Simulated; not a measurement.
# Lu2As2O8, PBE: a self-consistent calculation at fixed positions

Program: an electronic-structure code (development build), plane waves with its own PAW datasets. The cell matches entry 9011135 of the Crystallography Open Database, at 0.965 times its volume per atom.

## Input

Lengths are in Å, energies in eV and positions fractional. Keys for the starting density, mixing and convergence are left out.

```yaml
crystal:
  lattice:
    - [-3.43326717, 3.43326717, 3.07655125]
    - [3.43326717, -3.43326717, 3.07655125]
    - [3.43326717, 3.43326717, -3.07655125]
  atoms:
    - { symbol: Lu, position: [0.875, 0.125, 0.75] }
    - { symbol: Lu, position: [0.125, 0.875, 0.25] }
    - { symbol: As, position: [0.625, 0.375, 0.25] }
    - { symbol: As, position: [0.375, 0.625, 0.75] }
    - { symbol: O, position: [0.6322, 0.1989, 0.4333] }
    - { symbol: O, position: [0.1989, 0.2656, 0.5667] }
    - { symbol: O, position: [0.2656, 0.1989, 0.0667] }
    - { symbol: O, position: [0.1989, 0.6322, 0.9333] }
    - { symbol: O, position: [0.3678, 0.8011, 0.5667] }
    - { symbol: O, position: [0.8011, 0.3678, 0.0667] }
    - { symbol: O, position: [0.7344, 0.8011, 0.9333] }
    - { symbol: O, position: [0.8011, 0.7344, 0.4333] }
kpoints:
  mp_grid: { grid: [4, 4, 4], shift: [0.0, 0.0, 0.0] }
magnetization:
  spin_polarized: false
scf:
  occupations: { method: fermi_dirac }
hamiltonian:
  pseudopotentials: { kind: paw }
  xc: pbe
basis:
  ecutwfc: 420
```

## Result

- Free energy: -43724.1883 eV per cell, -3643.6824 eV per atom (its zero depends on the PAW datasets)
- Energy extrapolated to zero smearing: -43724.1883 eV per cell
- Valence electrons: 128
- k-points at the start of the run: 13
- Spin: not polarised

Electrons near each atom are the smooth valence density's integral over a sphere (radii in Å: Lu 1.40, As 1.40, O 0.95). The spheres may overlap, only waves up to 11 Å⁻¹ are summed, and the values aren't ionic charges.

| Atom | Electrons |
|---|---|
| Lu 1 | 23.06 |
| Lu 2 | 23.06 |
| As 3 | 17.29 |
| As 4 | 17.29 |
| O 5 | 5.87 |
| O 6 | 5.87 |
| O 7 | 5.87 |
| O 8 | 5.87 |
| O 9 | 5.87 |
| O 10 | 5.87 |
| O 11 | 5.87 |
| O 12 | 5.87 |

Long-wave Fourier components of the smooth valence density, as its integral over the cell times exp(-iG·r), in electrons:

| h k l | d, Å | Re | Im |
|---|---|---|---|
| 0 1 0 | 4.582 | 10.7 | 0.00 |
| 0 1 -1 | 4.582 | -10.7 | 0.00 |
| 1 0 0 | 4.582 | 10.7 | 0.00 |
| 1 0 -1 | 4.582 | 10.7 | 0.00 |
| 1 -1 -1 | 3.433 | 64.3 | 0.00 |
| 1 -1 1 | 3.433 | -64.3 | 0.00 |
| 0 1 1 | 2.748 | -0.14 | 0.00 |
| 1 -2 0 | 2.748 | 0.14 | 0.00 |
| 2 -1 -1 | 2.748 | -0.14 | 0.00 |
| 0 1 -2 | 2.748 | 0.14 | 0.00 |
| 1 0 1 | 2.748 | 0.14 | 0.00 |
| 1 0 -2 | 2.748 | 0.14 | 0.00 |
| 1 -2 1 | 2.748 | 0.14 | 0.00 |
| 2 -1 0 | 2.748 | 0.14 | 0.00 |

This state isn't known to be the ground state.
